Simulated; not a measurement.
# Na4S4C4N4, r2SCAN: a self-consistent calculation at fixed positions

Program: an electronic-structure code (development build), plane waves with its own PAW datasets. The cell is disordered. It was generated, and needn't be a real material.

## Input

Lengths are in Å, energies in eV and positions fractional. Keys for the starting density, mixing and convergence are left out.

```yaml
crystal:
  lattice:
    - [7.491774, -0.32969, 1.011282]
    - [0.944741, 6.871498, 0.573078]
    - [0.918091, 0.931258, 7.035874]
  atoms:
    - { symbol: Na, position: [0.863796, 0.680919, 0.425149] }
    - { symbol: Na, position: [0.403411, 0.476301, 0.078515] }
    - { symbol: Na, position: [0.981971, 0.900381, 0.790304] }
    - { symbol: Na, position: [0.497252, 0.022827, 0.837746] }
    - { symbol: S, position: [0.439249, 0.649987, 0.62202] }
    - { symbol: S, position: [0.798591, 0.226096, 0.46605] }
    - { symbol: S, position: [0.686412, 0.115555, 0.171146] }
    - { symbol: S, position: [0.137299, 0.30603, 0.498161] }
    - { symbol: C, position: [0.469566, 0.342424, 0.481164] }
    - { symbol: C, position: [0.028282, 0.274979, 0.110284] }
    - { symbol: C, position: [0.554818, 0.781514, 0.226813] }
    - { symbol: C, position: [0.739774, 0.351545, 0.788395] }
    - { symbol: "N", position: [0.082899, 0.027049, 0.360822] }
    - { symbol: "N", position: [0.048603, 0.479031, 0.778744] }
    - { symbol: "N", position: [0.256118, 0.719494, 0.373823] }
    - { symbol: "N", position: [0.159203, 0.875805, 0.10994] }
kpoints:
  mp_grid: { grid: [3, 3, 3], shift: [0.5, 0.0, 0.5] }
magnetization:
  spin_polarized: false
scf:
  occupations: { method: methfessel_paxton, width: 0.0386 }
  lower_state_search: "off"
hamiltonian:
  pseudopotentials: { kind: paw }
  xc: r2scan
basis:
  ecutwfc: 500
```

## Result

- Free energy: -12084.6016 eV per cell, -755.2876 eV per atom (its zero depends on the PAW datasets)
- Energy extrapolated to zero smearing: -12084.6012 eV per cell
- Valence electrons: 96
- k-points at the start of the run: 14
- Spin: not polarised

Electrons near each atom are the smooth valence density's integral over a sphere (radii in Å: Na 1.40, S 1.32, C 1.06, N 1.02). The spheres may overlap, only waves up to 11 Å⁻¹ are summed, and the values aren't ionic charges.

| Atom | Electrons |
|---|---|
| Na 1 | 8.12 |
| Na 2 | 8.12 |
| Na 3 | 8.08 |
| Na 4 | 8.11 |
| S 5 | 4.91 |
| S 6 | 4.93 |
| S 7 | 4.92 |
| S 8 | 4.87 |
| C 9 | 2.95 |
| C 10 | 2.84 |
| C 11 | 2.93 |
| C 12 | 2.92 |
| N 13 | 4.18 |
| N 14 | 4.17 |
| N 15 | 4.14 |
| N 16 | 4.21 |

Long-wave Fourier components of the smooth valence density, as the integral over the cell of the density times exp(-iG·r), in electrons:

| h k l | d, Å | Re | Im |
|---|---|---|---|
| 1 0 0 | 7.313 | 3.95 | -2.75 |
| 0 0 1 | 6.771 | -6.33 | -2.85 |
| 0 1 0 | 6.771 | 1.41 | 1.37 |
| 1 0 1 | 5.685 | -11.8 | -3.13 |
| 0 1 1 | 5.383 | 8.22 | -0.74 |
| 1 1 0 | 5.091 | 10.6 | 6.43 |
| 1 1 1 | 4.896 | 0.05 | -2.39 |
| 1 -1 0 | 4.854 | -0.22 | 2.03 |
| 1 0 -1 | 4.469 | -5.95 | -5.19 |
| 0 1 -1 | 4.355 | 4.39 | -5.00 |
| 1 -1 1 | 3.959 | 0.44 | -3.81 |
| 1 -1 -1 | 3.931 | -6.89 | 8.39 |
| 2 0 0 | 3.656 | 16.3 | 3.45 |
| 2 0 1 | 3.593 | 5.95 | 10.9 |

This state isn't known to be the ground state.
